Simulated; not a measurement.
# Cd2Ge2Li4S8, a composed functional: a self-consistent calculation at fixed positions

Program: an electronic-structure code (development build), plane waves with its own PAW datasets. The cell is a slab in vacuum. It was generated, and needn't be a real material.

## Input

Lengths are in Å, energies in eV and positions fractional. Keys for the starting density, mixing and convergence are left out.

```yaml
crystal:
  lattice:
    - [6.469183, 0.0, 0.0]
    - [0.474182, -6.590435, 0.0]
    - [0.0, 0.0, 17.589608]
  atoms:
    - { symbol: Cd, position: [0.347636, 0.864926, 0.412154] }
    - { symbol: Cd, position: [0.863216, 0.150575, 0.178435] }
    - { symbol: Ge, position: [0.367155, 0.832394, 0.178197] }
    - { symbol: Ge, position: [0.852627, 0.17838, 0.410145] }
    - { symbol: Li, position: [0.862404, 0.673732, 0.295191] }
    - { symbol: Li, position: [0.364596, 0.335013, 0.291449] }
    - { symbol: Li, position: [0.871547, 0.671404, 0.061268] }
    - { symbol: Li, position: [0.376445, 0.330701, 0.064102] }
    - { symbol: S, position: [0.756835, 0.872521, 0.411591] }
    - { symbol: S, position: [0.265151, 0.131872, 0.178947] }
    - { symbol: S, position: [0.243701, 0.66814, 0.285781] }
    - { symbol: S, position: [0.745625, 0.341815, 0.305482] }
    - { symbol: S, position: [0.252626, 0.670776, 0.07339] }
    - { symbol: S, position: [0.751567, 0.335559, 0.055747] }
    - { symbol: S, position: [0.707925, 0.808232, 0.180801] }
    - { symbol: S, position: [0.202269, 0.198633, 0.412929] }
kpoints:
  mp_grid: { grid: [3, 3, 1], shift: [0.0, 0.0, 0.0] }
magnetization:
  spin_polarized: false
scf:
  occupations: { method: fermi_dirac, width: 0.0569 }
  lower_state_search: "off"
hamiltonian:
  pseudopotentials: { kind: paw }
  xc:
    exchange: { pbe: { weight: 1.0, kappa: 0.825, mu: 0.1647 } }
    correlation: pbe
basis:
  ecutwfc: 420
```

## Result

- Free energy: -32909.1001 eV per cell, -2056.8188 eV per atom (its zero depends on the PAW datasets)
- Energy extrapolated to zero smearing: -32909.0541 eV per cell
- Valence electrons: 128
- k-points at the start of the run: 5
- Spin: not polarised

Electrons near each atom are the smooth valence density's integral over a sphere (radii in Å: Cd 1.40, Ge 1.40, Li 1.40, S 1.32). The spheres may overlap, only waves up to 11 Å⁻¹ are summed, and the values aren't ionic charges.

| Atom | Electrons |
|---|---|
| Cd 1 | 18.68 |
| Cd 2 | 18.69 |
| Ge 3 | 13.46 |
| Ge 4 | 13.14 |
| Li 5 | 2.87 |
| Li 6 | 2.85 |
| Li 7 | 2.64 |
| Li 8 | 2.69 |
| S 9 | 5.33 |
| S 10 | 5.54 |
| S 11 | 5.30 |
| S 12 | 5.33 |
| S 13 | 5.28 |
| S 14 | 5.16 |
| S 15 | 5.40 |
| S 16 | 5.34 |

Long-wave Fourier components of the smooth valence density, as the integral over the cell of the density times exp(-iG·r), in electrons:

| h k l | d, Å | Re | Im |
|---|---|---|---|
| 0 0 1 | 17.590 | -7.43 | -88.4 |
| 0 0 2 | 8.795 | -10.3 | 1.80 |
| 0 1 0 | 6.590 | 29.4 | -1.40 |
| 1 0 0 | 6.452 | 0.41 | -0.09 |
| 0 1 1 | 6.171 | -15.3 | -23.0 |
| 0 1 -1 | 6.171 | -13.1 | 19.3 |
| 1 0 1 | 6.058 | 2.39 | 4.40 |
| 1 0 -1 | 6.058 | 0.56 | 6.07 |
| 0 0 3 | 5.863 | -18.7 | -34.6 |
| 0 1 2 | 5.274 | -4.01 | 4.96 |
| 0 1 -2 | 5.274 | -0.64 | -3.13 |
| 1 0 2 | 5.202 | 3.39 | -5.20 |
| 1 0 -2 | 5.202 | -6.57 | -1.26 |
| 1 1 0 | 4.785 | 30.6 | -27.4 |

This state isn't known to be the ground state.
